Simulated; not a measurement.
# SrHGeGa, r2SCAN: a self-consistent calculation at fixed positions

Program: an electronic-structure code (development build), plane waves with its own PAW datasets. The cell is strained, with displaced atoms. It was generated, and needn't be a real material.

## Input

Lengths are in Å, energies in eV and positions fractional. Keys for the starting density, mixing and convergence are left out.

```yaml
crystal:
  lattice:
    - [4.235643, 0.027252, -0.039611]
    - [-2.094221, 3.646234, 0.016888]
    - [-0.04662, -0.003965, 4.908879]
  atoms:
    - { symbol: Sr, position: [0.997985, 0.996928, 0.000756] }
    - { symbol: H, position: [0.668519, 0.331773, 0.904871] }
    - { symbol: Ge, position: [0.342555, 0.677981, 0.440415] }
    - { symbol: Ga, position: [0.667066, 0.334405, 0.55453] }
kpoints:
  mp_grid: { grid: [5, 5, 4], shift: [0.5, 0.0, 0.0] }
magnetization:
  spin_polarized: false
scf:
  occupations: { method: fermi_dirac, width: 0.1107 }
  lower_state_search: "off"
hamiltonian:
  pseudopotentials: { kind: paw }
  xc: r2scan
basis:
  ecutwfc: 500
```

## Result

- Free energy: -11666.5810 eV per cell, -2916.6452 eV per atom (its zero depends on the PAW datasets)
- Energy extrapolated to zero smearing: -11666.5807 eV per cell
- Valence electrons: 38
- k-points at the start of the run: 51
- Spin: not polarised

Electrons near each atom are the smooth valence density's integral over a sphere (radii in Å: Sr 1.40, H 0.66, Ge 1.40, Ga 1.40). The spheres may overlap, only waves up to 11 Å⁻¹ are summed, and the values aren't ionic charges.

| Atom | Electrons |
|---|---|
| Sr 1 | 8.02 |
| H 2 | 0.70 |
| Ge 3 | 13.14 |
| Ga 4 | 12.29 |

Long-wave Fourier components of the smooth valence density, as the integral over the cell of the density times exp(-iG·r), in electrons:

| h k l | d, Å | Re | Im |
|---|---|---|---|
| 0 0 1 | 4.908 | -13.8 | -0.21 |
| 1 0 0 | 3.686 | -5.71 | 0.41 |
| 0 1 0 | 3.660 | -4.59 | 0.52 |
| 1 -1 0 | 3.645 | -5.32 | -0.11 |
| 1 0 -1 | 2.972 | 19.4 | 0.48 |
| 1 -1 -1 | 2.948 | 6.95 | -0.95 |
| 0 1 -1 | 2.936 | 6.23 | -0.96 |
| 0 1 1 | 2.932 | 18.5 | -1.35 |
| 1 0 1 | 2.924 | 7.34 | 0.90 |
| 1 -1 1 | 2.905 | 18.8 | -0.76 |
| 0 0 2 | 2.454 | 16.1 | 1.21 |
| 1 1 0 | 2.126 | 18.0 | -0.96 |
| 2 -1 0 | 2.117 | 18.0 | -0.33 |
| 1 -2 0 | 2.102 | 17.8 | 0.63 |

This state isn't known to be the ground state.
